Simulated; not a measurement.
# Hg2, a composed functional: a self-consistent calculation at fixed positions

Program: an electronic-structure code (development build), plane waves with its own PAW datasets. The cell is strained, with displaced atoms. It was generated, and needn't be a real material.

## Input

Lengths are in Å, energies in eV and positions fractional. Keys for the starting density, mixing and convergence are left out.

```yaml
crystal:
  lattice:
    - [5.010713, -2.83056, -0.005679]
    - [1.001452, 2.82842, 9.1e-05]
    - [0.999659, 0.70806, 2.737048]
  atoms:
    - { symbol: Hg, position: [0.99999, 0.00404, 0.005202] }
    - { symbol: Hg, position: [0.507359, 0.496858, 0.98878] }
kpoints:
  mp_grid: { grid: [2, 5, 5], shift: [0, 0, 0] }
magnetization:
  spin_polarized: false
scf:
  occupations: { method: fermi_dirac }
hamiltonian:
  pseudopotentials: { kind: paw }
  xc: { preset: r2scan0, exx: 0.196 }
basis:
  ecutwfc: 500
```

## Result

The hybrid ran on the mesh above. Its free energy and density were then corrected to a 4×7×7 mesh, by adding the change that an r2SCAN run showed between the two meshes.

- Free energy: -27651.1905 eV per cell, -13825.5953 eV per atom (its zero depends on the PAW datasets)
- Valence electrons: 40
- k-points at the start of the run: 26
- Spin: not polarised

Electrons near each atom are the smooth valence density's integral over a sphere (radii in Å: Hg 1.40). The spheres may overlap, only waves up to 11 Å⁻¹ are summed, and the values aren't ionic charges.

| Atom | Electrons |
|---|---|
| Hg 1 | 18.59 |
| Hg 2 | 18.59 |

Long-wave Fourier components of the smooth valence density, as its integral over the cell times exp(-iG·r), in electrons:

| h k l | d, Å | Re | Im |
|---|---|---|---|
| 1 0 0 | 5.490 | 0.02 | 0.79 |
| 2 0 0 | 2.745 | 23.1 | -1.07 |
| 0 1 0 | 2.739 | 0.00 | -0.52 |
| 1 -1 0 | 2.738 | 23.1 | -0.47 |
| 0 0 1 | 2.738 | 23.0 | 0.44 |
| 1 0 1 | 2.737 | 0.00 | -0.65 |
| 0 1 1 | 2.450 | 0.02 | -1.52 |
| 1 1 0 | 2.239 | 18.3 | -0.48 |
| 1 0 -1 | 2.238 | 0.06 | 1.37 |
| 1 1 1 | 2.237 | 18.3 | -0.13 |
| 2 -1 0 | 2.237 | 0.05 | 1.26 |
| 1 -1 -1 | 2.237 | 18.2 | -0.71 |
| 2 0 1 | 2.236 | 18.3 | -0.50 |
| 3 0 0 | 1.830 | 0.06 | 0.93 |

This state isn't known to be the ground state.
